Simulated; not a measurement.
# Nb3, a composed functional: a self-consistent calculation at fixed positions

Program: an electronic-structure code (development build), plane waves with its own PAW datasets. The cell is a known structure type with other elements put in, at an estimated volume. It was generated, and needn't be a real material.

## Input

Lengths are in Å, energies in eV and positions fractional. Keys for the starting density, mixing and convergence are left out.

```yaml
crystal:
  lattice:
    - [0.593287, -2.887696, 0.0]
    - [6.731002, 2.887696, 0.0]
    - [0.0, -1.504793, 2.535029]
  atoms:
    - { symbol: Nb, position: [0.0, 0.0, 0.0] }
    - { symbol: Nb, position: [0.22222, 0.66666, 0.22222] }
    - { symbol: Nb, position: [0.77778, 0.33334, 0.77778] }
kpoints:
  mp_grid: { grid: [7, 3, 7], shift: [0.5, 0.0, 0.5] }
magnetization:
  spin_polarized: false
scf:
  occupations: { method: fermi_dirac, width: 0.0103 }
  lower_state_search: "off"
hamiltonian:
  pseudopotentials: { kind: paw }
  xc: { exchange: rpbe, correlation: lda }
basis:
  ecutwfc: 420
```

## Result

- Free energy: -13812.7301 eV per cell, -4604.2434 eV per atom (its zero depends on the PAW datasets)
- Energy extrapolated to zero smearing: -13812.7294 eV per cell
- Valence electrons: 39
- k-points at the start of the run: 44
- Spin: not polarised

Electrons near each atom are the smooth valence density's integral over a sphere (radii in Å: Nb 1.40). The spheres may overlap, only waves up to 11 Å⁻¹ are summed, and the values aren't ionic charges.

| Atom | Electrons |
|---|---|
| Nb 1 | 11.55 |
| Nb 2 | 11.56 |
| Nb 3 | 11.56 |

Long-wave Fourier components of the smooth valence density, as its integral over the cell times exp(-iG·r), in electrons:

| h k l | d, Å | Re | Im |
|---|---|---|---|
| 0 0 1 | 2.535 | 7.49 | 0.00 |
| 1 0 0 | 2.535 | 7.49 | 0.00 |
| 1 -1 1 | 2.535 | 7.48 | 0.00 |
| 1 -1 0 | 2.483 | -4.75 | 0.00 |
| 0 1 -1 | 2.483 | -4.75 | 0.00 |
| 1 0 1 | 2.483 | -4.73 | 0.00 |
| 0 3 0 | 2.375 | 15.0 | 0.00 |
| 1 1 0 | 2.304 | 12.1 | 0.00 |
| 0 1 1 | 2.304 | 12.1 | 0.00 |
| 1 -2 1 | 2.304 | 12.0 | 0.00 |
| 0 2 -1 | 2.192 | 11.1 | 0.00 |
| 1 1 1 | 2.192 | 11.1 | 0.00 |
| 1 -2 0 | 2.192 | 11.1 | 0.00 |
| 0 2 1 | 1.958 | -3.15 | 0.00 |

This state isn't known to be the ground state.
